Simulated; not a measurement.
# Hg2Lu2, a composed functional: a self-consistent calculation at fixed positions

Program: an electronic-structure code (development build), plane waves with its own PAW datasets. The cell is a slab in vacuum. It was generated, and needn't be a real material.

## Input

Lengths are in Å, energies in eV and positions fractional. Keys for the starting density, mixing and convergence are left out.

```yaml
crystal:
  lattice:
    - [3.637944, 0.0, 0.0]
    - [-0.025159, 3.517752, 0.0]
    - [0.0, 0.0, 19.261002]
  atoms:
    - { symbol: Hg, position: [0.958176, 0.963239, 0.137661] }
    - { symbol: Hg, position: [0.956227, 0.007451, 0.311481] }
    - { symbol: Lu, position: [0.47884, 0.5284, 0.055405] }
    - { symbol: Lu, position: [0.498749, 0.439499, 0.212272] }
kpoints:
  mp_grid: { grid: [5, 5, 1], shift: [0.5, 0.0, 0.0] }
magnetization:
  spin_polarized: false
scf:
  occupations: { method: fermi_dirac, width: 0.0818 }
  lower_state_search: "off"
hamiltonian:
  pseudopotentials: { kind: paw }
  xc:
    exchange: { pbe: { weight: 1.0, kappa: 1.069, mu: 0.1679 } }
    correlation: pbesol
basis:
  ecutwfc: 420
```

## Result

- Free energy: -56853.3294 eV per cell, -14213.3323 eV per atom (its zero depends on the PAW datasets)
- Energy extrapolated to zero smearing: -56853.2826 eV per cell
- Valence electrons: 90
- k-points at the start of the run: 13
- Spin: not polarised

Electrons near each atom are the smooth valence density's integral over a sphere (radii in Å: Hg 1.40, Lu 1.40). The spheres may overlap, only waves up to 11 Å⁻¹ are summed, and the values aren't ionic charges.

| Atom | Electrons |
|---|---|
| Hg 1 | 18.95 |
| Hg 2 | 18.55 |
| Lu 3 | 22.87 |
| Lu 4 | 22.99 |

Long-wave Fourier components of the smooth valence density, as its integral over the cell times exp(-iG·r), in electrons:

| h k l | d, Å | Re | Im |
|---|---|---|---|
| 0 0 1 | 19.261 | 34.4 | -65.7 |
| 0 0 2 | 9.630 | -19.6 | -31.7 |
| 0 0 3 | 6.420 | -2.38 | -4.63 |
| 0 0 4 | 4.815 | 0.65 | -15.0 |
| 0 0 5 | 3.852 | -4.95 | -7.49 |
| 1 0 0 | 3.638 | -9.95 | 5.02 |
| 1 0 1 | 3.575 | -12.6 | 0.18 |
| 1 0 -1 | 3.575 | -23.4 | -2.98 |
| 0 1 0 | 3.518 | -7.82 | -1.09 |
| 0 1 1 | 3.461 | -21.2 | 3.56 |
| 0 1 -1 | 3.461 | -13.7 | 4.02 |
| 1 0 2 | 3.403 | -9.75 | 11.2 |
| 1 0 -2 | 3.403 | -8.38 | -21.1 |
| 0 1 2 | 3.304 | -7.80 | 23.9 |

This state isn't known to be the ground state.
